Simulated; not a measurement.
# CaCu2Bi2, r2SCAN: a self-consistent calculation at fixed positions

Program: an electronic-structure code (development build), plane waves with its own PAW datasets. The cell is a known structure type with other elements put in, at an estimated volume. It was generated, and needn't be a real material.

## Input

Lengths are in Å, energies in eV and positions fractional. Keys for the starting density, mixing and convergence are left out.

```yaml
crystal:
  lattice:
    - [4.7157576, 0.0, 0.0]
    - [-2.3578793, 4.08396795, 0.0]
    - [0.0, 0.0, 7.6706963]
  atoms:
    - { symbol: Ca, position: [0.0, 0.0, 0.0] }
    - { symbol: Cu, position: [0.3333, 0.6667, 0.6315] }
    - { symbol: Cu, position: [0.6667, 0.3333, 0.3685] }
    - { symbol: Bi, position: [0.3333, 0.6667, 0.246] }
    - { symbol: Bi, position: [0.6667, 0.3333, 0.754] }
kpoints:
  mp_grid: { grid: [5, 5, 3], shift: [0.0, 0.0, 0.5] }
magnetization:
  spin_polarized: false
scf:
  occupations: { method: fermi_dirac }
  lower_state_search: "off"
hamiltonian:
  pseudopotentials: { kind: paw }
  xc: r2scan
basis:
  ecutwfc: 500
```

## Result

- Free energy: -39906.1459 eV per cell, -7981.2292 eV per atom (its zero depends on the PAW datasets)
- Energy extrapolated to zero smearing: -39906.0831 eV per cell
- Valence electrons: 78
- k-points at the start of the run: 24
- Spin: not polarised

Electrons near each atom are the smooth valence density's integral over a sphere (radii in Å: Ca 1.40, Cu 1.40, Bi 1.40). The spheres may overlap, only waves up to 11 Å⁻¹ are summed, and the values aren't ionic charges.

| Atom | Electrons |
|---|---|
| Ca 1 | 8.35 |
| Cu 2 | 18.13 |
| Cu 3 | 18.13 |
| Bi 4 | 12.86 |
| Bi 5 | 12.86 |

Long-wave Fourier components of the smooth valence density, as its integral over the cell times exp(-iG·r), in electrons:

| h k l | d, Å | Re | Im |
|---|---|---|---|
| 0 0 1 | 7.671 | -15.1 | 0.00 |
| 0 1 0 | 4.084 | -19.7 | 0.00 |
| 1 0 0 | 4.084 | -19.7 | 0.00 |
| 1 -1 0 | 4.084 | -19.8 | 0.00 |
| 0 0 2 | 3.835 | -15.8 | 0.00 |
| 0 1 1 | 3.605 | 13.0 | 0.00 |
| 0 1 -1 | 3.605 | 20.3 | 0.00 |
| 1 0 1 | 3.605 | 20.3 | 0.00 |
| 1 0 -1 | 3.605 | 13.0 | 0.00 |
| 1 -1 1 | 3.605 | 13.0 | 0.00 |
| 1 -1 -1 | 3.605 | 20.3 | 0.00 |
| 0 1 2 | 2.796 | 38.6 | 0.00 |
| 0 1 -2 | 2.796 | -11.3 | 0.00 |
| 1 0 2 | 2.796 | -11.3 | 0.00 |

This state isn't known to be the ground state.
